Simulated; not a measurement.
# Ti2ClO2, PBE0: a self-consistent calculation at fixed positions

Program: an electronic-structure code (development build), plane waves with its own PAW datasets. The cell is a crystal's, with a point defect. It was generated, and needn't be a real material.

## Input

Lengths are in Å, energies in eV and positions fractional. Keys for the starting density, mixing and convergence are left out.

```yaml
crystal:
  lattice:
    - [3.718849, -0.002041, 7.3e-05]
    - [-0.00182, 3.326036, -0.004942]
    - [0.000154, -0.011741, 7.927003]
  atoms:
    - { symbol: Ti, position: [0.00058, 0.502943, 0.118713], spin: 1.0 }
    - { symbol: Ti, position: [0.50178, 0.993839, 0.878582], spin: -1.0 }
    - { symbol: Cl, position: [0.506101, 0.502202, 0.672756] }
    - { symbol: O, position: [0.991695, 0.006839, 0.935858] }
    - { symbol: O, position: [0.512536, 0.491401, 0.062045] }
kpoints:
  mp_grid: { grid: [5, 5, 3], shift: [0, 0, 0] }
magnetization:
  spin_polarized: true
scf:
  occupations: { method: fermi_dirac, width: 0.0248 }
hamiltonian:
  pseudopotentials: { kind: paw }
  xc: pbe0
basis:
  ecutwfc: 420
```

## Result

- Free energy: -7219.7594 eV per cell, -1443.9519 eV per atom (its zero depends on the PAW datasets)
- Energy extrapolated to zero smearing: -7219.7594 eV per cell
- Valence electrons: 43
- k-points at the start of the run: 38
- Spin: collinear
- Total spin moment of the cell: about 1.0 μB

Electrons near each atom are the smooth valence density's integral over a sphere (radii in Å: Ti 1.40, Cl 1.28, O 0.95). The spheres may overlap, only waves up to 11 Å⁻¹ are summed, and the values aren't ionic charges. The spin moments are the program's own, from other spheres that don't overlap.

| Atom | Electrons | Spin moment, μB |
|---|---|---|
| Ti 1 | 11.23 | 0.88 |
| Ti 2 | 11.51 | -0.64 |
| Cl 3 | 6.35 | 0.00 |
| O 4 | 5.84 | 0.06 |
| O 5 | 5.84 | -0.04 |

Long-wave Fourier components of the smooth valence density, as its integral over the cell times exp(-iG·r), in electrons:

| h k l | d, Å | Re | Im |
|---|---|---|---|
| 0 0 1 | 7.927 | 23.5 | 5.82 |
| 0 0 2 | 3.963 | 5.64 | -3.76 |
| 1 0 0 | 3.719 | -4.41 | 0.91 |
| 1 0 1 | 3.367 | 1.77 | -10.1 |
| 1 0 -1 | 3.367 | 2.12 | 11.2 |
| 0 1 0 | 3.326 | -4.00 | 0.03 |
| 0 1 -1 | 3.070 | 1.71 | -10.4 |
| 0 1 1 | 3.064 | 1.35 | 10.1 |
| 1 0 2 | 2.712 | 1.97 | -4.57 |
| 1 0 -2 | 2.712 | 1.85 | 5.21 |
| 0 0 3 | 2.642 | -2.32 | -0.62 |
| 0 1 -2 | 2.551 | 1.34 | -20.7 |
| 0 1 2 | 2.544 | 1.09 | 20.1 |
| 1 -1 0 | 2.481 | -1.99 | 0.01 |

This state isn't known to be the ground state. A hybrid can settle in a wrong state on a partly filled d or f shell, so these values are doubtful.
